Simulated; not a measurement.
# Cu2CaS2Cd, a composed functional: a self-consistent calculation at fixed positions

Program: an electronic-structure code (development build), plane waves with its own PAW datasets. The cell is a crystal's, with a point defect. It was generated, and needn't be a real material.

## Input

Lengths are in Å, energies in eV and positions fractional. Keys for the starting density, mixing and convergence are left out.

```yaml
crystal:
  lattice:
    - [2.129649, 3.827509, -0.082781]
    - [-2.069116, 3.79256, -0.104947]
    - [0.036697, -0.17944, 7.1991]
  atoms:
    - { symbol: Cu, position: [0.374295, 0.343406, 0.380444], spin: 1.0 }
    - { symbol: Cu, position: [0.710227, 0.628632, 0.634445], spin: 1.0 }
    - { symbol: Ca, position: [0.022323, 0.040438, 0.005819] }
    - { symbol: S, position: [0.288546, 0.339357, 0.753347] }
    - { symbol: S, position: [0.636344, 0.663385, 0.257924] }
    - { symbol: Cd, position: [0.014405, 0.872405, 0.558944] }
kpoints:
  mp_grid: { grid: [3, 3, 2], shift: [0, 0, 0] }
magnetization:
  spin_polarized: true
scf:
  occupations: { method: fermi_dirac }
hamiltonian:
  pseudopotentials: { kind: paw }
  xc:
    exchange: pbe
    correlation: pbe
    exx: { coeff: 0.189, omega: 0.138 }
basis:
  ecutwfc: 420
```

## Result

The hybrid ran on the mesh above. Its free energy and density were then corrected to a 5×5×3 mesh, by adding the change that a PBE run showed between the two meshes.

- Free energy: -25129.1946 eV per cell, -4188.1991 eV per atom (its zero depends on the PAW datasets)
- Valence electrons: 80
- k-points at the start of the run: 10
- Spin: collinear, with every site's spin moment under 0.01 μB

Electrons near each atom are the smooth valence density's integral over a sphere (radii in Å: Cu 1.40, Ca 1.40, S 1.32, Cd 1.40). The spheres may overlap, only waves up to 11 Å⁻¹ are summed, and the values aren't ionic charges.

| Atom | Electrons |
|---|---|
| Cu 1 | 18.51 |
| Cu 2 | 18.79 |
| Ca 3 | 8.34 |
| S 4 | 5.40 |
| S 5 | 5.28 |
| Cd 6 | 19.16 |

Long-wave Fourier components of the smooth valence density, as its integral over the cell times exp(-iG·r), in electrons:

| h k l | d, Å | Re | Im |
|---|---|---|---|
| 0 0 1 | 7.192 | -33.8 | 7.51 |
| 1 1 0 | 3.806 | 2.46 | 8.69 |
| 1 0 0 | 3.702 | 3.34 | 1.07 |
| 0 1 0 | 3.651 | -6.61 | 7.53 |
| 0 0 2 | 3.596 | 9.80 | -10.0 |
| 1 1 -1 | 3.435 | -8.13 | -12.0 |
| 1 0 -1 | 3.311 | 15.7 | -12.5 |
| 0 1 -1 | 3.300 | 25.0 | -10.5 |
| 1 1 1 | 3.297 | 14.2 | -14.6 |
| 1 0 1 | 3.273 | -9.66 | 8.92 |
| 0 1 1 | 3.212 | -5.81 | -7.90 |
| 1 1 -2 | 2.681 | 34.1 | 9.12 |
| 0 1 -2 | 2.606 | -13.2 | 7.59 |
| 1 0 -2 | 2.598 | -6.75 | 11.5 |

This state isn't known to be the ground state.
